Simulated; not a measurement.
# Zr2Al4, PBE: a self-consistent calculation at fixed positions

Program: an electronic-structure code (development build), plane waves with its own PAW datasets. The cell is disordered. It was generated, and needn't be a real material.

## Input

Lengths are in Å, energies in eV and positions fractional. Keys for the starting density, mixing and convergence are left out.

```yaml
crystal:
  lattice:
    - [4.684092, -0.408042, -0.564464]
    - [-0.318758, 5.217209, -0.006486]
    - [-1.724695, -0.986535, 4.949204]
  atoms:
    - { symbol: Zr, position: [0.411722, 0.849286, 0.068047] }
    - { symbol: Zr, position: [0.70331, 0.049314, 0.704889] }
    - { symbol: Al, position: [0.14647, 0.39184, 0.641535] }
    - { symbol: Al, position: [0.148855, 0.417734, 0.200304] }
    - { symbol: Al, position: [0.598713, 0.37712, 0.110575] }
    - { symbol: Al, position: [0.782589, 0.579868, 0.814472] }
kpoints:
  mp_grid: { grid: [4, 4, 4], shift: [0.0, 0.5, 0.5] }
magnetization:
  spin_polarized: false
scf:
  occupations: { method: fermi_dirac }
  lower_state_search: "off"
hamiltonian:
  pseudopotentials: { kind: paw }
  xc: pbe
basis:
  ecutwfc: 420
```

## Result

- Free energy: -10514.4482 eV per cell, -1752.4080 eV per atom (its zero depends on the PAW datasets)
- Energy extrapolated to zero smearing: -10514.3678 eV per cell
- Valence electrons: 36
- k-points at the start of the run: 32
- Spin: not polarised

Electrons near each atom are the smooth valence density's integral over a sphere (radii in Å: Zr 1.40, Al 1.40). The spheres may overlap, only waves up to 11 Å⁻¹ are summed, and the values aren't ionic charges.

| Atom | Electrons |
|---|---|
| Zr 1 | 10.22 |
| Zr 2 | 10.22 |
| Al 3 | 2.40 |
| Al 4 | 2.53 |
| Al 5 | 2.61 |
| Al 6 | 2.61 |

Long-wave Fourier components of the smooth valence density, as its integral over the cell times exp(-iG·r), in electrons:

| h k l | d, Å | Re | Im |
|---|---|---|---|
| 0 1 0 | 5.004 | 8.28 | 2.29 |
| 0 0 1 | 4.697 | 6.98 | 4.97 |
| 1 0 -1 | 4.201 | 3.52 | -5.99 |
| 1 0 0 | 4.184 | -8.38 | 3.45 |
| 0 1 -1 | 3.958 | -2.61 | 1.18 |
| 1 -1 0 | 3.672 | -10.5 | 8.80 |
| 1 -1 -1 | 3.242 | -0.52 | 0.67 |
| 1 1 -1 | 3.193 | 8.18 | -7.19 |
| 0 1 1 | 3.062 | 4.51 | 8.93 |
| 1 1 0 | 2.887 | -0.77 | 0.12 |
| 1 -1 1 | 2.637 | -6.44 | -0.56 |
| 1 0 -2 | 2.609 | -1.98 | -9.56 |
| 1 0 1 | 2.597 | -9.53 | -2.86 |
| 0 2 0 | 2.502 | 2.38 | 1.92 |

This state isn't known to be the ground state.
